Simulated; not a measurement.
# Tb, a composed functional: a self-consistent calculation at fixed positions

Program: an electronic-structure code (development build), plane waves with its own PAW datasets. The cell is a known structure type with other elements put in, at an estimated volume. It was generated, and needn't be a real material.

## Input

Lengths are in Å, energies in eV and positions fractional. Keys for the starting density, mixing and convergence are left out.

```yaml
crystal:
  lattice:
    - [0.0, 2.506592, 2.506592]
    - [2.506592, 0.0, 2.506592]
    - [2.506592, 2.506592, 0.0]
  atoms:
    - { symbol: Tb, position: [0.0, 0.0, 0.0] }
kpoints:
  mp_grid: { grid: [6, 6, 6], shift: [0.0, 0.0, 0.0] }
magnetization:
  spin_polarized: false
scf:
  occupations: { method: fermi_dirac }
  lower_state_search: standard
hamiltonian:
  pseudopotentials: { kind: paw }
  xc: { exchange: r2scan, correlation: pbesol }
basis:
  ecutwfc: 500
```

## Result

- Free energy: -9962.5374 eV per cell, -9962.5374 eV per atom (its zero depends on the PAW datasets)
- Energy extrapolated to zero smearing: -9962.4694 eV per cell
- Valence electrons: 19
- k-points at the start of the run: 112 (the crystal's symmetry wasn't imposed)
- Spin: not polarised

Electrons near each atom are the smooth valence density's integral over a sphere (radii in Å: Tb 1.40). The spheres may overlap, only waves up to 11 Å⁻¹ are summed, and the values aren't ionic charges.

| Atom | Electrons |
|---|---|
| Tb 1 | 16.82 |

Long-wave Fourier components of the smooth valence density, as its integral over the cell times exp(-iG·r), in electrons:

| h k l | d, Å | Re | Im |
|---|---|---|---|
| 0 0 1 | 2.894 | 11.2 | 0.00 |
| 0 1 0 | 2.894 | 11.2 | 0.00 |
| 1 0 0 | 2.894 | 11.2 | 0.00 |
| 1 1 1 | 2.894 | 11.2 | 0.00 |
| 0 1 1 | 2.507 | 9.97 | 0.00 |
| 1 0 1 | 2.507 | 9.97 | 0.00 |
| 1 1 0 | 2.507 | 9.97 | 0.00 |
| 0 1 -1 | 1.772 | 6.45 | 0.00 |
| 1 0 -1 | 1.772 | 6.44 | 0.00 |
| 1 1 2 | 1.772 | 6.44 | 0.00 |
| 1 2 1 | 1.772 | 6.45 | 0.00 |
| 1 -1 0 | 1.772 | 6.45 | 0.00 |
| 2 1 1 | 1.772 | 6.44 | 0.00 |
| 0 1 2 | 1.512 | 4.72 | 0.00 |

This state isn't known to be the ground state.
